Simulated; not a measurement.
# I2O2Cl2, LDA: a self-consistent calculation at fixed positions

Program: an electronic-structure code (development build), plane waves with its own PAW datasets. The cell is strained, with displaced atoms. It was generated, and needn't be a real material.

## Input

Lengths are in Å, energies in eV and positions fractional. Keys for the starting density, mixing and convergence are left out.

```yaml
crystal:
  lattice:
    - [4.1384, -0.007747, -0.035194]
    - [-0.006714, 3.592243, 0.052824]
    - [-0.069955, 0.121152, 7.708984]
  atoms:
    - { symbol: I, position: [0.015149, 0.475457, 0.104534] }
    - { symbol: I, position: [0.518231, 0.012647, 0.884817] }
    - { symbol: O, position: [0.018052, 0.982716, 0.974368] }
    - { symbol: O, position: [0.521448, 0.513159, 0.025578] }
    - { symbol: Cl, position: [0.009739, 0.018578, 0.339597] }
    - { symbol: Cl, position: [0.550347, 0.519322, 0.659058] }
kpoints:
  mp_grid: { grid: [4, 5, 3], shift: [0.5, 0.5, 0.0] }
magnetization:
  spin_polarized: false
scf:
  occupations: { method: fermi_dirac }
  lower_state_search: "off"
hamiltonian:
  pseudopotentials: { kind: paw }
  xc: lda
basis:
  ecutwfc: 420
```

## Result

- Free energy: -17900.6190 eV per cell, -2983.4365 eV per atom (its zero depends on the PAW datasets)
- Energy extrapolated to zero smearing: -17900.5755 eV per cell
- Valence electrons: 60
- k-points at the start of the run: 30
- Spin: not polarised

Electrons near each atom are the smooth valence density's integral over a sphere (radii in Å: I 1.40, O 0.95, Cl 1.28). The spheres may overlap, only waves up to 11 Å⁻¹ are summed, and the values aren't ionic charges.

| Atom | Electrons |
|---|---|
| I 1 | 15.44 |
| I 2 | 15.37 |
| O 3 | 5.78 |
| O 4 | 5.75 |
| Cl 5 | 6.24 |
| Cl 6 | 6.24 |

Long-wave Fourier components of the smooth valence density, as its integral over the cell times exp(-iG·r), in electrons:

| h k l | d, Å | Re | Im |
|---|---|---|---|
| 0 0 1 | 7.705 | 28.1 | 0.75 |
| 1 0 0 | 4.138 | 0.30 | 1.54 |
| 0 0 2 | 3.853 | 9.99 | 0.31 |
| 1 0 -1 | 3.672 | 3.16 | 19.9 |
| 1 0 1 | 3.619 | -2.26 | -20.4 |
| 0 1 0 | 3.591 | 0.11 | -1.72 |
| 0 1 1 | 3.293 | -1.58 | 7.39 |
| 0 1 -1 | 3.218 | 0.86 | -9.43 |
| 1 0 -2 | 2.845 | 1.69 | 9.90 |
| 1 0 2 | 2.795 | 0.57 | -10.5 |
| 1 -1 0 | 2.717 | -4.14 | 1.06 |
| 1 1 0 | 2.708 | -4.48 | -1.44 |
| 0 1 2 | 2.668 | -1.21 | 25.5 |
| 1 -1 -1 | 2.590 | -10.3 | 1.74 |

This state isn't known to be the ground state.
